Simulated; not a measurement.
# Au2Rh4, HSE06: a self-consistent calculation at fixed positions

Program: an electronic-structure code (development build), plane waves with its own PAW datasets. The cell is a known structure type with other elements put in, at an estimated volume. It was generated, and needn't be a real material.

## Input

Lengths are in Å, energies in eV and positions fractional. Keys for the starting density, mixing and convergence are left out.

```yaml
crystal:
  lattice:
    - [0.0, 0.0, 4.62487]
    - [2.995021, -2.995021, 2.312435]
    - [2.995021, 2.995021, -2.312435]
  atoms:
    - { symbol: Au, position: [0.25, 0.0, 0.0] }
    - { symbol: Au, position: [0.75, 0.0, 0.0] }
    - { symbol: Rh, position: [0.667, 0.5, 0.834] }
    - { symbol: Rh, position: [0.167, 0.166, 0.5] }
    - { symbol: Rh, position: [0.333, 0.5, 0.166] }
    - { symbol: Rh, position: [0.833, 0.834, 0.5] }
kpoints:
  mp_grid: { grid: [3, 3, 3], shift: [0, 0, 0] }
magnetization:
  spin_polarized: false
scf:
  occupations: { method: fermi_dirac }
hamiltonian:
  pseudopotentials: { kind: paw }
  xc: hse06
basis:
  ecutwfc: 420
```

## Result

The hybrid ran on the mesh above. Its free energy and density were then corrected to a 5×4×4 mesh, by adding the change that a PBE run showed between the two meshes.

- Free energy: -51915.0946 eV per cell, -8652.5158 eV per atom (its zero depends on the PAW datasets)
- Valence electrons: 106
- k-points at the start of the run: 6
- Spin: not polarised

Electrons near each atom are the smooth valence density's integral over a sphere (radii in Å: Au 1.40, Rh 1.40). The spheres may overlap, only waves up to 11 Å⁻¹ are summed, and the values aren't ionic charges.

| Atom | Electrons |
|---|---|
| Au 1 | 19.04 |
| Au 2 | 19.04 |
| Rh 3 | 16.52 |
| Rh 4 | 16.52 |
| Rh 5 | 16.52 |
| Rh 6 | 16.52 |

Long-wave Fourier components of the smooth valence density, as its integral over the cell times exp(-iG·r), in electrons:

| h k l | d, Å | Re | Im |
|---|---|---|---|
| 0 0 1 | 4.236 | 16.1 | 0.00 |
| 0 1 0 | 4.236 | 16.1 | 0.00 |
| 0 1 1 | 2.995 | 1.70 | 0.00 |
| 0 1 -1 | 2.995 | 1.70 | 0.00 |
| 1 0 1 | 2.318 | -24.5 | 0.00 |
| 1 0 -2 | 2.318 | 24.5 | 0.00 |
| 1 1 1 | 2.318 | 24.5 | 0.00 |
| 1 1 -2 | 2.318 | -24.5 | 0.00 |
| 1 2 0 | 2.318 | -24.5 | 0.00 |
| 1 2 -1 | 2.318 | 24.5 | 0.00 |
| 1 -1 0 | 2.318 | 24.5 | 0.00 |
| 1 -1 -1 | 2.318 | -24.5 | 0.00 |
| 2 1 -1 | 2.312 | 15.3 | 0.00 |
| 0 0 2 | 2.118 | 22.9 | 0.00 |

This state isn't known to be the ground state.
